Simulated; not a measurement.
# FeAs, r2SCAN +U: a self-consistent calculation at fixed positions

Program: an electronic-structure code (development build), plane waves with its own PAW datasets. The cell is a known structure type with other elements put in, at an estimated volume. It was generated, and needn't be a real material.

## Input

Lengths are in Å, energies in eV and positions fractional. Keys for the starting density, mixing and convergence are left out.

```yaml
crystal:
  lattice:
    - [0.0, 2.63838228, 2.63838228]
    - [2.63838228, 0.0, 2.63838228]
    - [2.63838228, 2.63838228, 0.0]
  atoms:
    - { symbol: Fe, position: [0.0, 0.0, 0.0], spin: 5.0 }
    - { symbol: As, position: [0.5, 0.5, 0.5] }
kpoints:
  mp_grid: { grid: [6, 6, 6], shift: [0.0, 0.0, 0.0] }
magnetization:
  spin_polarized: true
scf:
  occupations: { method: fermi_dirac, width: 0.0149 }
hamiltonian:
  pseudopotentials: { kind: paw }
  xc: r2scan
  hubbard:
    projectors: all-electron-ortho-atomic
    sites: [{ species: Fe, l: d, u_eff: 4.21 }]
basis:
  ecutwfc: 500
```

## Result

- Free energy: -9348.5648 eV per cell, -4674.2824 eV per atom (its zero depends on the PAW datasets)
- Energy extrapolated to zero smearing: -9348.5642 eV per cell
- Valence electrons: 31
- k-points at the start of the run: 112 (the crystal's symmetry wasn't imposed)
- Spin: collinear
- Total spin moment of the cell: about 3.1 μB

Electrons near each atom are the smooth valence density's integral over a sphere (radii in Å: Fe 1.40, As 1.40). The spheres may overlap, only waves up to 11 Å⁻¹ are summed, and the values aren't ionic charges. The spin moments are the program's own, from other spheres that don't overlap.

| Atom | Electrons | Spin moment, μB |
|---|---|---|
| Fe 1 | 15.17 | 3.44 |
| As 2 | 14.19 | -0.32 |

Eigenvalues of the Hubbard occupation matrices (spin up; spin down):

- Fe 1 3d: 0.96 0.97 0.99 1.00 1.00; 0.03 0.03 0.13 0.26 0.99

Long-wave Fourier components of the smooth valence density, as its integral over the cell times exp(-iG·r), in electrons:

| h k l | d, Å | Re | Im |
|---|---|---|---|
| 0 0 1 | 3.046 | 1.23 | 0.00 |
| 0 1 0 | 3.046 | 1.23 | 0.00 |
| 1 0 0 | 3.046 | 1.23 | 0.00 |
| 1 1 1 | 3.046 | 1.23 | 0.00 |
| 0 1 1 | 2.638 | 19.7 | 0.00 |
| 1 0 1 | 2.638 | 19.6 | 0.00 |
| 1 1 0 | 2.638 | 19.6 | 0.00 |
| 0 1 -1 | 1.866 | 14.5 | 0.00 |
| 1 0 -1 | 1.866 | 14.5 | 0.00 |
| 1 1 2 | 1.866 | 14.5 | 0.00 |
| 1 2 1 | 1.866 | 14.5 | 0.00 |
| 1 -1 0 | 1.866 | 14.5 | 0.00 |
| 2 1 1 | 1.866 | 14.5 | 0.00 |
| 0 1 2 | 1.591 | 1.22 | 0.00 |

This state isn't known to be the ground state.
